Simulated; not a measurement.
# ZrBr3, PBE: a self-consistent calculation at fixed positions

Program: an electronic-structure code (development build), plane waves with its own PAW datasets. The system is an isolated atom, molecule or cluster in a periodic box.

## Input

Lengths are in Å, energies in eV and positions fractional. Keys for the starting density, mixing and convergence are left out.

```yaml
crystal:
  lattice:
    - [11.940745, 0.0, 0.0]
    - [0.0, 13.939824, 0.0]
    - [0.0, 0.0, 12.958742]
  atoms:
    - { symbol: Zr, position: [0.598630017, 0.487925651, 0.484443348] }
    - { symbol: Br, position: [0.597836891, 0.343810435, 0.630160333] }
    - { symbol: Br, position: [0.569734118, 0.656189565, 0.600814384] }
    - { symbol: Br, position: [0.401369983, 0.463098037, 0.369839667] }
kpoints:
  mp_grid: { grid: [1, 1, 1], shift: [0.0, 0.0, 0.0] }
magnetization:
  spin_polarized: false
scf:
  occupations: { method: gaussian, width: 0.0196 }
  lower_state_search: "off"
hamiltonian:
  pseudopotentials: { kind: paw }
  xc: pbe
total_charge: -1
basis:
  ecutwfc: 420
```

## Result

- Free energy: -12537.8951 eV per cell, -3134.4738 eV per atom (its zero depends on the PAW datasets)
- Energy extrapolated to zero smearing: -12537.8913 eV per cell
- Valence electrons: 34
- k-points at the start of the run: 1
- Spin: not polarised

Electrons near each atom are the smooth valence density's integral over a sphere (radii in Å: Zr 1.40, Br 1.40). The spheres may overlap, only waves up to 11 Å⁻¹ are summed, and the values aren't ionic charges.

| Atom | Electrons |
|---|---|
| Zr 1 | 9.72 |
| Br 2 | 6.03 |
| Br 3 | 6.02 |
| Br 4 | 6.02 |

Long-wave Fourier components of the smooth valence density, as its integral over the cell times exp(-iG·r), in electrons:

| h k l | d, Å | Re | Im |
|---|---|---|---|
| 0 1 0 | 13.940 | -26.0 | -2.47 |
| 0 0 1 | 12.959 | -26.4 | 2.91 |
| 1 0 0 | 11.941 | -26.5 | 9.48 |
| 0 1 1 | 9.491 | 20.2 | 2.16 |
| 0 1 -1 | 9.491 | 21.1 | 0.19 |
| 1 1 0 | 9.069 | 20.6 | -4.81 |
| 1 -1 0 | 9.069 | 19.7 | -7.60 |
| 1 0 1 | 8.781 | 14.1 | -11.1 |
| 1 0 -1 | 8.781 | 27.0 | -5.69 |
| 1 1 1 | 7.430 | -11.3 | 6.51 |
| 1 1 -1 | 7.430 | -21.0 | 4.53 |
| 1 -1 1 | 7.430 | -12.3 | 4.69 |
| 1 -1 -1 | 7.430 | -19.5 | 8.44 |
| 0 2 0 | 6.970 | 10.8 | 4.28 |

This state isn't known to be the ground state.
